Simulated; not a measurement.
# F6CrCs2, r2SCAN: a self-consistent calculation at fixed positions

Program: an electronic-structure code (development build), plane waves with its own PAW datasets. The cell matches entry 1541456 of the Crystallography Open Database, at 0.981 times its volume per atom.

## Input

Lengths are in Å, energies in eV and positions fractional. Keys for the starting density, mixing and convergence are left out.

```yaml
crystal:
  lattice:
    - [0.0, 4.482599, 4.482599]
    - [4.482599, 0.0, 4.482599]
    - [4.482599, 4.482599, 0.0]
  atoms:
    - { symbol: F, position: [0.808, 0.192, 0.192] }
    - { symbol: F, position: [0.192, 0.808, 0.192] }
    - { symbol: F, position: [0.192, 0.808, 0.808] }
    - { symbol: F, position: [0.808, 0.192, 0.808] }
    - { symbol: F, position: [0.192, 0.192, 0.808] }
    - { symbol: F, position: [0.808, 0.808, 0.192] }
    - { symbol: Cr, position: [0.0, 0.0, 0.0] }
    - { symbol: Cs, position: [0.25, 0.25, 0.25] }
    - { symbol: Cs, position: [0.75, 0.75, 0.75] }
kpoints:
  mp_grid: { grid: [4, 4, 4], shift: [0.0, 0.0, 0.0] }
magnetization:
  spin_polarized: false
scf:
  occupations: { method: gaussian, width: 0.1487 }
  lower_state_search: "off"
hamiltonian:
  pseudopotentials: { kind: paw }
  xc: r2scan
basis:
  ecutwfc: 500
```

## Result

- Free energy: -19620.5086 eV per cell, -2180.0565 eV per atom (its zero depends on the PAW datasets)
- Energy extrapolated to zero smearing: -19620.3974 eV per cell
- Valence electrons: 74
- k-points at the start of the run: 8
- Spin: not polarised

Electrons near each atom are the smooth valence density's integral over a sphere (radii in Å: F 0.96, Cr 1.40, Cs 1.40). The spheres may overlap, only waves up to 11 Å⁻¹ are summed, and the values aren't ionic charges.

| Atom | Electrons |
|---|---|
| F 1 | 6.81 |
| F 2 | 6.81 |
| F 3 | 6.81 |
| F 4 | 6.81 |
| F 5 | 6.81 |
| F 6 | 6.81 |
| Cr 7 | 17.33 |
| Cs 8 | 6.68 |
| Cs 9 | 6.68 |

Long-wave Fourier components of the smooth valence density, as its integral over the cell times exp(-iG·r), in electrons:

| h k l | d, Å | Re | Im |
|---|---|---|---|
| 0 0 1 | 5.176 | 25.6 | 0.00 |
| 0 1 0 | 5.176 | 25.6 | 0.00 |
| 1 0 0 | 5.176 | 25.6 | 0.00 |
| 1 1 1 | 5.176 | 25.6 | 0.00 |
| 0 1 1 | 4.483 | 16.6 | 0.00 |
| 1 0 1 | 4.483 | 16.6 | 0.00 |
| 1 1 0 | 4.483 | 16.6 | 0.00 |
| 0 1 -1 | 3.170 | 10.5 | 0.00 |
| 1 0 -1 | 3.170 | 10.5 | 0.00 |
| 1 1 2 | 3.170 | 10.5 | 0.00 |
| 1 2 1 | 3.170 | 10.5 | 0.00 |
| 1 -1 0 | 3.170 | 10.5 | 0.00 |
| 2 1 1 | 3.170 | 10.5 | 0.00 |
| 0 1 2 | 2.703 | 6.69 | 0.00 |

This state isn't known to be the ground state.
